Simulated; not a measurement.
# Sc9Au6, a composed functional: a self-consistent calculation at fixed positions

Program: an electronic-structure code (development build), plane waves with its own PAW datasets. The cell is a known structure type with other elements put in, at an estimated volume. It was generated, and needn't be a real material.

## Input

Lengths are in Å, energies in eV and positions fractional. Keys for the starting density, mixing and convergence are left out.

```yaml
crystal:
  lattice:
    - [4.263296, 2.461419, 5.433439]
    - [-4.263296, 2.461419, 5.433439]
    - [0.0, -4.922829, 5.433439]
  atoms:
    - { symbol: Sc, position: [0.2934, 0.2934, 0.2934] }
    - { symbol: Sc, position: [0.7066, 0.7066, 0.7066] }
    - { symbol: Au, position: [0.647, 0.4587, 0.0908] }
    - { symbol: Au, position: [0.0908, 0.647, 0.4587] }
    - { symbol: Au, position: [0.4587, 0.0908, 0.647] }
    - { symbol: Au, position: [0.353, 0.5413, 0.9092] }
    - { symbol: Au, position: [0.9092, 0.353, 0.5413] }
    - { symbol: Au, position: [0.5413, 0.9092, 0.353] }
    - { symbol: Sc, position: [0.5, 0.5, 0.5] }
    - { symbol: Sc, position: [0.327, 0.8433, 0.1084] }
    - { symbol: Sc, position: [0.1084, 0.327, 0.8433] }
    - { symbol: Sc, position: [0.8433, 0.1084, 0.327] }
    - { symbol: Sc, position: [0.673, 0.1567, 0.8916] }
    - { symbol: Sc, position: [0.8916, 0.673, 0.1567] }
    - { symbol: Sc, position: [0.1567, 0.8916, 0.673] }
kpoints:
  mp_grid: { grid: [3, 3, 3], shift: [0.0, 0.0, 0.0] }
magnetization:
  spin_polarized: false
scf:
  occupations: { method: gaussian, width: 0.0147 }
  lower_state_search: "off"
hamiltonian:
  pseudopotentials: { kind: paw }
  xc:
    exchange: { pbe: { weight: 1.0, kappa: 1.167, mu: 0.276 } }
    correlation: pbe
basis:
  ecutwfc: 420
```

## Result

- Free energy: -98910.2849 eV per cell, -6594.0190 eV per atom (its zero depends on the PAW datasets)
- Energy extrapolated to zero smearing: -98910.2834 eV per cell
- Valence electrons: 213
- k-points at the start of the run: 6
- Spin: not polarised

Electrons near each atom are the smooth valence density's integral over a sphere (radii in Å: Sc 1.40, Au 1.40). The spheres may overlap, only waves up to 11 Å⁻¹ are summed, and the values aren't ionic charges.

| Atom | Electrons |
|---|---|
| Sc 1 | 9.48 |
| Sc 2 | 9.48 |
| Au 3 | 17.98 |
| Au 4 | 17.98 |
| Au 5 | 17.98 |
| Au 6 | 17.98 |
| Au 7 | 17.98 |
| Au 8 | 17.98 |
| Sc 9 | 9.48 |
| Sc 10 | 9.34 |
| Sc 11 | 9.34 |
| Sc 12 | 9.34 |
| Sc 13 | 9.34 |
| Sc 14 | 9.34 |
| Sc 15 | 9.34 |

Long-wave Fourier components of the smooth valence density, as its integral over the cell times exp(-iG·r), in electrons:

| h k l | d, Å | Re | Im |
|---|---|---|---|
| 0 1 0 | 6.726 | -23.1 | 0.00 |
| 1 0 0 | 6.726 | -23.1 | 0.00 |
| 0 0 1 | 6.726 | -23.1 | 0.00 |
| 0 1 1 | 5.472 | -4.93 | 0.00 |
| 1 0 1 | 5.472 | -4.93 | 0.00 |
| 1 1 0 | 5.472 | -4.93 | 0.00 |
| 1 1 1 | 5.433 | 26.6 | 0.00 |
| 1 -1 0 | 4.263 | -26.8 | 0.00 |
| 0 1 -1 | 4.263 | -26.8 | 0.00 |
| 1 0 -1 | 4.263 | -26.8 | 0.00 |
| 1 1 -1 | 3.601 | 23.9 | 0.00 |
| 1 -1 1 | 3.601 | 23.9 | 0.00 |
| 1 -1 -1 | 3.601 | 23.9 | 0.00 |
| 1 1 2 | 3.568 | -4.35 | 0.00 |

This state isn't known to be the ground state.
